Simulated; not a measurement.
# MnNi3, a composed functional: a self-consistent calculation at fixed positions

Program: an electronic-structure code (development build), plane waves with its own PAW datasets. The cell is a known structure type with other elements put in, then strained and with its atoms displaced. It was generated, and needn't be a real material.

## Input

Lengths are in Å, energies in eV and positions fractional. Keys for the starting density, mixing and convergence are left out.

```yaml
crystal:
  lattice:
    - [3.543791, -0.07123, -0.039459]
    - [-0.07123, 3.673616, 0.072659]
    - [-0.039459, 0.072659, 3.601141]
  atoms:
    - { symbol: Mn, position: [0.987873, 0.992557, 0.999111] }
    - { symbol: Ni, position: [0.999426, 0.504199, 0.496908] }
    - { symbol: Ni, position: [0.505353, 0.003688, 0.499437] }
    - { symbol: Ni, position: [0.510475, 0.514094, 0.008819] }
kpoints:
  mp_grid: { grid: [5, 5, 5], shift: [0.5, 0.0, 0.0] }
magnetization:
  spin_polarized: false
scf:
  occupations: { method: fermi_dirac }
  lower_state_search: "off"
hamiltonian:
  pseudopotentials: { kind: paw }
  xc: { exchange: { rpbe: 0.65, b88: 0.35 }, correlation: pbesol }
basis:
  ecutwfc: 420
```

## Result

- Free energy: -21460.6578 eV per cell, -5365.1645 eV per atom (its zero depends on the PAW datasets)
- Energy extrapolated to zero smearing: -21460.4840 eV per cell
- Valence electrons: 69
- k-points at the start of the run: 63
- Spin: not polarised

Electrons near each atom are the smooth valence density's integral over a sphere (radii in Å: Mn 1.40, Ni 1.38). The spheres may overlap, only waves up to 11 Å⁻¹ are summed, and the values aren't ionic charges.

| Atom | Electrons |
|---|---|
| Mn 1 | 14.71 |
| Ni 2 | 17.86 |
| Ni 3 | 17.87 |
| Ni 4 | 17.87 |

Long-wave Fourier components of the smooth valence density, as its integral over the cell times exp(-iG·r), in electrons:

| h k l | d, Å | Re | Im |
|---|---|---|---|
| 0 1 0 | 3.669 | -3.17 | 1.91 |
| 0 0 1 | 3.598 | -3.24 | -1.09 |
| 1 0 0 | 3.541 | -3.21 | 2.39 |
| 0 1 1 | 2.621 | -3.06 | 2.48 |
| 1 -1 0 | 2.599 | -3.18 | 0.32 |
| 1 0 -1 | 2.551 | -3.20 | 0.53 |
| 0 1 -1 | 2.520 | -3.18 | 0.56 |
| 1 1 0 | 2.500 | -3.36 | 0.21 |
| 1 0 1 | 2.498 | -3.10 | 1.59 |
| 1 -1 -1 | 2.151 | 41.2 | 1.02 |
| 1 -1 1 | 2.065 | 39.8 | 0.38 |
| 1 1 1 | 2.065 | 39.5 | -1.85 |
| 1 1 -1 | 2.042 | 39.3 | -1.25 |
| 0 2 0 | 1.835 | 35.6 | -2.03 |

This state isn't known to be the ground state.
